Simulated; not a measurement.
# Pt4Sb8, RPBE: a self-consistent calculation at fixed positions

Program: an electronic-structure code (development build), plane waves with its own PAW datasets. The cell matches entry 1539194 of the Crystallography Open Database, at 1.020 times its volume per atom.

## Input

Lengths are in Å, energies in eV and positions fractional. Keys for the starting density, mixing and convergence are left out.

```yaml
crystal:
  lattice:
    - [6.48313524, 0.0, 0.0]
    - [0.0, 6.48313524, 0.0]
    - [0.0, 0.0, 6.48313524]
  atoms:
    - { symbol: Pt, position: [0.0, 0.0, 0.0] }
    - { symbol: Pt, position: [0.5, 0.0, 0.5] }
    - { symbol: Pt, position: [0.5, 0.5, 0.0] }
    - { symbol: Pt, position: [0.0, 0.5, 0.5] }
    - { symbol: Sb, position: [0.38, 0.38, 0.38] }
    - { symbol: Sb, position: [0.12, 0.62, 0.88] }
    - { symbol: Sb, position: [0.88, 0.12, 0.62] }
    - { symbol: Sb, position: [0.62, 0.88, 0.12] }
    - { symbol: Sb, position: [0.62, 0.62, 0.62] }
    - { symbol: Sb, position: [0.88, 0.38, 0.12] }
    - { symbol: Sb, position: [0.12, 0.88, 0.38] }
    - { symbol: Sb, position: [0.38, 0.12, 0.88] }
kpoints:
  mp_grid: { grid: [3, 3, 3], shift: [0.0, 0.0, 0.0] }
magnetization:
  spin_polarized: false
scf:
  occupations: { method: fermi_dirac }
  lower_state_search: "off"
hamiltonian:
  pseudopotentials: { kind: paw }
  xc: rpbe
basis:
  ecutwfc: 420
```

## Result

- Free energy: -102097.4193 eV per cell, -8508.1183 eV per atom (its zero depends on the PAW datasets)
- Energy extrapolated to zero smearing: -102097.3728 eV per cell
- Valence electrons: 192
- k-points at the start of the run: 4
- Spin: not polarised

Electrons near each atom are the smooth valence density's integral over a sphere (radii in Å: Pt 1.40, Sb 1.40). The spheres may overlap, only waves up to 11 Å⁻¹ are summed, and the values aren't ionic charges.

| Atom | Electrons |
|---|---|
| Pt 1 | 17.13 |
| Pt 2 | 17.13 |
| Pt 3 | 17.13 |
| Pt 4 | 17.13 |
| Sb 5 | 13.20 |
| Sb 6 | 13.20 |
| Sb 7 | 13.20 |
| Sb 8 | 13.20 |
| Sb 9 | 13.20 |
| Sb 10 | 13.20 |
| Sb 11 | 13.20 |
| Sb 12 | 13.20 |

Long-wave Fourier components of the smooth valence density, as its integral over the cell times exp(-iG·r), in electrons:

| h k l | d, Å | Re | Im |
|---|---|---|---|
| 1 1 1 | 3.743 | 19.4 | 0.00 |
| 1 1 -1 | 3.743 | 19.4 | 0.00 |
| 1 -1 1 | 3.743 | 19.4 | 0.00 |
| 1 -1 -1 | 3.743 | 19.4 | 0.00 |
| 0 0 2 | 3.242 | 51.3 | 0.00 |
| 0 2 0 | 3.242 | 51.3 | 0.00 |
| 2 0 0 | 3.242 | 51.3 | 0.00 |
| 0 2 1 | 2.899 | 47.0 | 0.00 |
| 0 2 -1 | 2.899 | -47.0 | 0.00 |
| 1 0 2 | 2.899 | 47.0 | 0.00 |
| 1 0 -2 | 2.899 | -47.0 | 0.00 |
| 2 1 0 | 2.899 | 47.0 | 0.00 |
| 2 -1 0 | 2.899 | -47.0 | 0.00 |
| 1 1 2 | 2.647 | -31.5 | 0.00 |

This state isn't known to be the ground state.
